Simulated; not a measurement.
# Pd2Re2Tl4, a composed functional: a self-consistent calculation at fixed positions

Program: an electronic-structure code (development build), plane waves with its own PAW datasets. The cell is a known structure type with other elements put in, then strained and with its atoms displaced. It was generated, and needn't be a real material.

## Input

Lengths are in Å, energies in eV and positions fractional. Keys for the starting density, mixing and convergence are left out.

```yaml
crystal:
  lattice:
    - [4.144455, 0.073356, 0.028224]
    - [1.98374, -4.823264, 0.08123]
    - [-0.051298, 0.101127, -7.478115]
  atoms:
    - { symbol: Pd, position: [0.271386, 0.415539, 0.781538] }
    - { symbol: Pd, position: [0.661273, 0.571043, 0.24945] }
    - { symbol: Re, position: [0.654802, 0.882851, 0.727341] }
    - { symbol: Re, position: [0.449212, 0.196828, 0.215063] }
    - { symbol: Tl, position: [0.119054, 0.72713, 0.433835] }
    - { symbol: Tl, position: [0.883685, 0.247317, 0.942892] }
    - { symbol: Tl, position: [0.874169, 0.244423, 0.548646] }
    - { symbol: Tl, position: [0.135965, 0.700903, 0.041248] }
kpoints:
  mp_grid: { grid: [5, 4, 3], shift: [0.5, 0.0, 0.0] }
magnetization:
  spin_polarized: false
scf:
  occupations: { method: fermi_dirac }
  lower_state_search: "off"
hamiltonian:
  pseudopotentials: { kind: paw }
  xc: { exchange: r2scan, correlation: pbesol }
basis:
  ecutwfc: 500
```

## Result

- Free energy: -81656.2244 eV per cell, -10207.0280 eV per atom (its zero depends on the PAW datasets)
- Energy extrapolated to zero smearing: -81656.0878 eV per cell
- Valence electrons: 118
- k-points at the start of the run: 31
- Spin: not polarised

Electrons near each atom are the smooth valence density's integral over a sphere (radii in Å: Pd 1.40, Re 1.40, Tl 1.40). The spheres may overlap, only waves up to 11 Å⁻¹ are summed, and the values aren't ionic charges.

| Atom | Electrons |
|---|---|
| Pd 1 | 17.81 |
| Pd 2 | 17.78 |
| Re 3 | 13.42 |
| Re 4 | 13.48 |
| Tl 5 | 11.58 |
| Tl 6 | 11.68 |
| Tl 7 | 11.52 |
| Tl 8 | 11.71 |

Long-wave Fourier components of the smooth valence density, as its integral over the cell times exp(-iG·r), in electrons:

| h k l | d, Å | Re | Im |
|---|---|---|---|
| 0 0 1 | 7.475 | 4.76 | -0.22 |
| 0 1 0 | 4.856 | -18.0 | -4.91 |
| 0 1 -1 | 4.125 | -12.3 | -11.0 |
| 0 1 1 | 4.022 | 3.36 | 2.26 |
| 1 0 0 | 3.861 | -0.10 | 2.89 |
| 1 1 0 | 3.761 | 1.55 | 11.8 |
| 0 0 2 | 3.738 | -18.3 | 0.81 |
| 1 0 -1 | 3.434 | -7.24 | -14.2 |
| 1 0 1 | 3.427 | 3.97 | 3.26 |
| 1 1 -1 | 3.393 | 9.79 | 12.8 |
| 1 1 1 | 3.328 | -12.8 | -5.04 |
| 0 1 -2 | 3.002 | 10.1 | 8.10 |
| 0 1 2 | 2.923 | 8.69 | -4.73 |
| 1 0 -2 | 2.689 | 24.9 | -8.60 |

This state isn't known to be the ground state.
